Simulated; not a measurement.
# Ge4H8, r2SCAN: a self-consistent calculation at fixed positions

Program: an electronic-structure code (development build), plane waves with its own PAW datasets. The cell is a known structure type with other elements put in, at an estimated volume. It was generated, and needn't be a real material.

## Input

Lengths are in Å, energies in eV and positions fractional. Keys for the starting density, mixing and convergence are left out.

```yaml
crystal:
  lattice:
    - [0.0, 5.076327, 0.0]
    - [5.076327, 0.0, 0.0]
    - [2.538164, 2.538164, -3.658383]
  atoms:
    - { symbol: Ge, position: [0.3606, 0.1106, 0.7788] }
    - { symbol: Ge, position: [0.1106, 0.3606, 0.2788] }
    - { symbol: Ge, position: [0.6394, 0.8894, 0.2212] }
    - { symbol: Ge, position: [0.8894, 0.6394, 0.7212] }
    - { symbol: H, position: [0.6267, 0.2011, 0.5978] }
    - { symbol: H, position: [0.2011, 0.2755, 0.0978] }
    - { symbol: H, position: [0.2755, 0.2011, 0.5978] }
    - { symbol: H, position: [0.2011, 0.6267, 0.0978] }
    - { symbol: H, position: [0.3733, 0.7989, 0.4022] }
    - { symbol: H, position: [0.7989, 0.3733, 0.9022] }
    - { symbol: H, position: [0.7245, 0.7989, 0.4022] }
    - { symbol: H, position: [0.7989, 0.7245, 0.9022] }
kpoints:
  mp_grid: { grid: [4, 4, 5], shift: [0.5, 0.5, 0.0] }
magnetization:
  spin_polarized: false
scf:
  occupations: { method: fermi_dirac }
  lower_state_search: "off"
hamiltonian:
  pseudopotentials: { kind: paw }
  xc: r2scan
basis:
  ecutwfc: 500
```

## Result

- Free energy: -17303.2524 eV per cell, -1441.9377 eV per atom (its zero depends on the PAW datasets)
- Energy extrapolated to zero smearing: -17303.2201 eV per cell
- Valence electrons: 64
- k-points at the start of the run: 26
- Spin: not polarised

Electrons near each atom are the smooth valence density's integral over a sphere (radii in Å: Ge 1.40, H 0.66). The spheres may overlap, only waves up to 11 Å⁻¹ are summed, and the values aren't ionic charges.

| Atom | Electrons |
|---|---|
| Ge 1 | 14.12 |
| Ge 2 | 14.12 |
| Ge 3 | 14.12 |
| Ge 4 | 14.12 |
| H 5 | 1.14 |
| H 6 | 1.14 |
| H 7 | 1.14 |
| H 8 | 1.14 |
| H 9 | 1.14 |
| H 10 | 1.14 |
| H 11 | 1.14 |
| H 12 | 1.14 |

Long-wave Fourier components of the smooth valence density, as its integral over the cell times exp(-iG·r), in electrons:

| h k l | d, Å | Re | Im |
|---|---|---|---|
| 0 1 1 | 4.171 | 2.56 | 0.00 |
| 1 0 0 | 4.171 | 2.56 | 0.00 |
| 0 1 0 | 4.171 | 2.56 | 0.00 |
| 1 0 1 | 4.171 | -2.56 | 0.00 |
| 1 1 2 | 2.562 | 35.8 | 0.00 |
| 1 -1 -1 | 2.562 | -35.8 | 0.00 |
| 1 1 0 | 2.562 | -35.9 | 0.00 |
| 1 -1 1 | 2.562 | 35.8 | 0.00 |
| 0 2 1 | 2.538 | 36.1 | 0.00 |
| 2 0 1 | 2.538 | -36.1 | 0.00 |
| 1 0 -1 | 2.198 | -3.45 | 0.00 |
| 0 1 2 | 2.198 | 3.45 | 0.00 |
| 0 1 -1 | 2.198 | 3.45 | 0.00 |
| 1 0 2 | 2.198 | 3.45 | 0.00 |

This state isn't known to be the ground state.
